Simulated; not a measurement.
# Sr2Au2I2, r2SCAN: a self-consistent calculation at fixed positions

Program: an electronic-structure code (development build), plane waves with its own PAW datasets. The cell is a known structure type with other elements put in, then strained and with its atoms displaced. It was generated, and needn't be a real material.

## Input

Lengths are in Å, energies in eV and positions fractional. Keys for the starting density, mixing and convergence are left out.

```yaml
crystal:
  lattice:
    - [4.575429, 0.00076, 0.002943]
    - [0.00076, 4.554558, -0.014869]
    - [0.005689, -0.028745, 8.976882]
  atoms:
    - { symbol: Sr, position: [0.039162, 0.527513, 0.1887] }
    - { symbol: Sr, position: [0.499905, 0.955515, 0.793139] }
    - { symbol: Au, position: [0.952131, 0.056124, 0.958232] }
    - { symbol: Au, position: [0.552674, 0.513714, 0.993494] }
    - { symbol: I, position: [0.062389, 0.457489, 0.66989] }
    - { symbol: I, position: [0.592445, 0.021896, 0.369962] }
kpoints:
  mp_grid: { grid: [4, 4, 2], shift: [0.0, 0.0, 0.0] }
magnetization:
  spin_polarized: false
scf:
  occupations: { method: fermi_dirac }
  lower_state_search: "off"
hamiltonian:
  pseudopotentials: { kind: paw }
  xc: r2scan
basis:
  ecutwfc: 500
```

## Result

- Free energy: -48499.2570 eV per cell, -8083.2095 eV per atom (its zero depends on the PAW datasets)
- Energy extrapolated to zero smearing: -48499.2531 eV per cell
- Valence electrons: 92
- k-points at the start of the run: 20
- Spin: not polarised

Electrons near each atom are the smooth valence density's integral over a sphere (radii in Å: Sr 1.40, Au 1.40, I 1.40). The spheres may overlap, only waves up to 11 Å⁻¹ are summed, and the values aren't ionic charges.

| Atom | Electrons |
|---|---|
| Sr 1 | 8.06 |
| Sr 2 | 8.23 |
| Au 3 | 18.02 |
| Au 4 | 18.01 |
| I 5 | 15.16 |
| I 6 | 15.12 |

Long-wave Fourier components of the smooth valence density, as its integral over the cell times exp(-iG·r), in electrons:

| h k l | d, Å | Re | Im |
|---|---|---|---|
| 0 0 1 | 8.977 | 22.4 | 8.06 |
| 1 0 0 | 4.575 | 1.05 | 10.1 |
| 0 1 0 | 4.554 | -0.60 | -6.25 |
| 0 0 2 | 4.488 | 10.1 | 9.71 |
| 1 0 1 | 4.079 | 8.51 | 15.3 |
| 1 0 -1 | 4.074 | -4.79 | -3.58 |
| 0 1 -1 | 4.072 | -6.88 | 5.57 |
| 0 1 1 | 4.051 | -2.41 | -5.34 |
| 1 1 0 | 3.228 | -4.21 | 3.39 |
| 1 -1 0 | 3.227 | -5.93 | 17.5 |
| 0 1 -2 | 3.207 | 0.98 | -32.9 |
| 1 0 2 | 3.206 | -17.7 | -8.37 |
| 1 0 -2 | 3.202 | 7.03 | 28.1 |
| 0 1 2 | 3.187 | 2.99 | 27.2 |

This state isn't known to be the ground state.
